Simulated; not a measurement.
# Hg2Ag2V2O8, PBE +U: a self-consistent calculation at fixed positions

Program: an electronic-structure code (development build), plane waves with its own PAW datasets. The cell matches entry 4308659 of the Crystallography Open Database, at 0.981 times its volume per atom.

## Input

Lengths are in Å, energies in eV and positions fractional. Keys for the starting density, mixing and convergence are left out.

```yaml
crystal:
  lattice:
    - [4.93937359, 2.76913387, 0.0]
    - [4.93937359, -2.76913387, 0.0]
    - [0.56273093, 0.0, -7.05421077]
  atoms:
    - { symbol: Hg, position: [0.0005, 0.9995, 0.5] }
    - { symbol: Hg, position: [0.9999, 0.0001, 0.0] }
    - { symbol: Ag, position: [0.63863, 0.63943, 0.24478] }
    - { symbol: Ag, position: [0.36057, 0.36137, 0.75522] }
    - { symbol: V, position: [0.68256, 0.68936, 0.7516], spin: 2.0 }
    - { symbol: V, position: [0.31064, 0.31744, 0.2484], spin: 2.0 }
    - { symbol: O, position: [0.341, 0.941, 0.7685] }
    - { symbol: O, position: [0.059, 0.659, 0.2315] }
    - { symbol: O, position: [0.9223, 0.8127, 0.738] }
    - { symbol: O, position: [0.1873, 0.0777, 0.262] }
    - { symbol: O, position: [0.4965, 0.2545, 0.4481] }
    - { symbol: O, position: [0.7455, 0.5035, 0.5519] }
    - { symbol: O, position: [0.7728, 0.4668, 0.949] }
    - { symbol: O, position: [0.5332, 0.2272, 0.051] }
kpoints:
  mp_grid: { grid: [4, 4, 3], shift: [0.5, 0.5, 0.0] }
magnetization:
  spin_polarized: true
scf:
  occupations: { method: methfessel_paxton, width: 0.0595 }
  lower_state_search: "off"
hamiltonian:
  pseudopotentials: { kind: paw }
  xc: pbe
  hubbard:
    projectors: all-electron-ortho-atomic
    sites: [{ species: V, l: d, u_eff: 1.35 }]
basis:
  ecutwfc: 420
```

## Result

- Free energy: -53166.6016 eV per cell, -3797.6144 eV per atom (its zero depends on the PAW datasets)
- Energy extrapolated to zero smearing: -53166.6016 eV per cell
- Valence electrons: 152
- k-points at the start of the run: 16
- Spin: collinear, with every site's spin moment under 0.01 μB

Electrons near each atom are the smooth valence density's integral over a sphere (radii in Å: Hg 1.40, Ag 1.40, V 1.40, O 0.95). The spheres may overlap, only waves up to 11 Å⁻¹ are summed, and the values aren't ionic charges.

| Atom | Electrons |
|---|---|
| Hg 1 | 18.59 |
| Hg 2 | 18.47 |
| Ag 3 | 17.91 |
| Ag 4 | 17.91 |
| V 5 | 14.43 |
| V 6 | 14.43 |
| O 7 | 5.68 |
| O 8 | 5.68 |
| O 9 | 5.68 |
| O 10 | 5.68 |
| O 11 | 5.65 |
| O 12 | 5.65 |
| O 13 | 5.68 |
| O 14 | 5.68 |

Long-wave Fourier components of the smooth valence density, as the integral over the cell of the density times exp(-iG·r), in electrons:

| h k l | d, Å | Re | Im |
|---|---|---|---|
| 0 0 1 | 7.054 | 1.84 | 0.00 |
| 1 1 0 | 4.924 | 10.2 | 0.00 |
| 0 1 0 | 4.827 | 2.71 | -2.52 |
| 1 0 0 | 4.827 | 2.71 | 2.52 |
| 1 1 1 | 4.197 | -9.05 | 0.00 |
| 0 1 1 | 4.058 | -2.58 | 1.26 |
| 1 0 1 | 4.058 | -2.58 | -1.26 |
| 0 1 -1 | 3.913 | 2.52 | -2.42 |
| 1 0 -1 | 3.913 | 2.52 | 2.42 |
| 1 1 -1 | 3.895 | 8.94 | 0.00 |
| 0 0 2 | 3.527 | -21.6 | 0.00 |
| 1 1 2 | 2.982 | 45.3 | 0.00 |
| 0 1 2 | 2.902 | 35.8 | -13.3 |
| 1 0 2 | 2.902 | 35.8 | 13.3 |

This state isn't known to be the ground state.
